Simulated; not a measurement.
# B2Ag, r2SCAN: a self-consistent calculation at fixed positions

Program: an electronic-structure code (development build), plane waves with its own PAW datasets. The cell matches entry 1509214 of the Crystallography Open Database, at 1.019 times its volume per atom.

## Input

Lengths are in Å, energies in eV and positions fractional. Keys for the starting density, mixing and convergence are left out.

```yaml
crystal:
  lattice:
    - [3.01851, 0.0, 0.0]
    - [-1.509255, 2.61411, 0.0]
    - [0.0, 0.0, 3.259991]
  atoms:
    - { symbol: B, position: [0.3333, 0.6667, 0.5] }
    - { symbol: B, position: [0.6666, 0.3333, 0.5] }
    - { symbol: Ag, position: [0.0, 0.0, 0.0] }
kpoints:
  mp_grid: { grid: [7, 7, 6], shift: [0.0, 0.0, 0.5] }
magnetization:
  spin_polarized: false
scf:
  occupations: { method: fermi_dirac }
  lower_state_search: "off"
hamiltonian:
  pseudopotentials: { kind: paw }
  xc: r2scan
basis:
  ecutwfc: 500
```

## Result

- Free energy: -7914.3295 eV per cell, -2638.1098 eV per atom (its zero depends on the PAW datasets)
- Energy extrapolated to zero smearing: -7914.3084 eV per cell
- Valence electrons: 25
- k-points at the start of the run: 48
- Spin: not polarised

Electrons near each atom are the smooth valence density's integral over a sphere (radii in Å: B 1.15, Ag 1.40). The spheres may overlap, only waves up to 11 Å⁻¹ are summed, and the values aren't ionic charges.

| Atom | Electrons |
|---|---|
| B 1 | 3.43 |
| B 2 | 3.43 |
| Ag 3 | 18.60 |

Long-wave Fourier components of the smooth valence density, as its integral over the cell times exp(-iG·r), in electrons:

| h k l | d, Å | Re | Im |
|---|---|---|---|
| 0 0 1 | 3.260 | 10.0 | 0.00 |
| 0 1 0 | 2.614 | 10.2 | 0.00 |
| 1 0 0 | 2.614 | 10.2 | 0.00 |
| 1 -1 0 | 2.614 | 10.2 | 0.00 |
| 0 1 1 | 2.039 | 9.20 | 0.00 |
| 0 1 -1 | 2.039 | 9.20 | 0.00 |
| 1 0 1 | 2.039 | 9.20 | 0.00 |
| 1 0 -1 | 2.039 | 9.20 | 0.00 |
| 1 -1 1 | 2.039 | 9.20 | 0.00 |
| 1 -1 -1 | 2.039 | 9.20 | 0.00 |
| 0 0 2 | 1.630 | 6.56 | 0.00 |
| 1 1 0 | 1.509 | 5.06 | 0.00 |
| 1 -2 0 | 1.509 | 5.06 | 0.00 |
| 2 -1 0 | 1.509 | 5.06 | 0.00 |

This state isn't known to be the ground state.
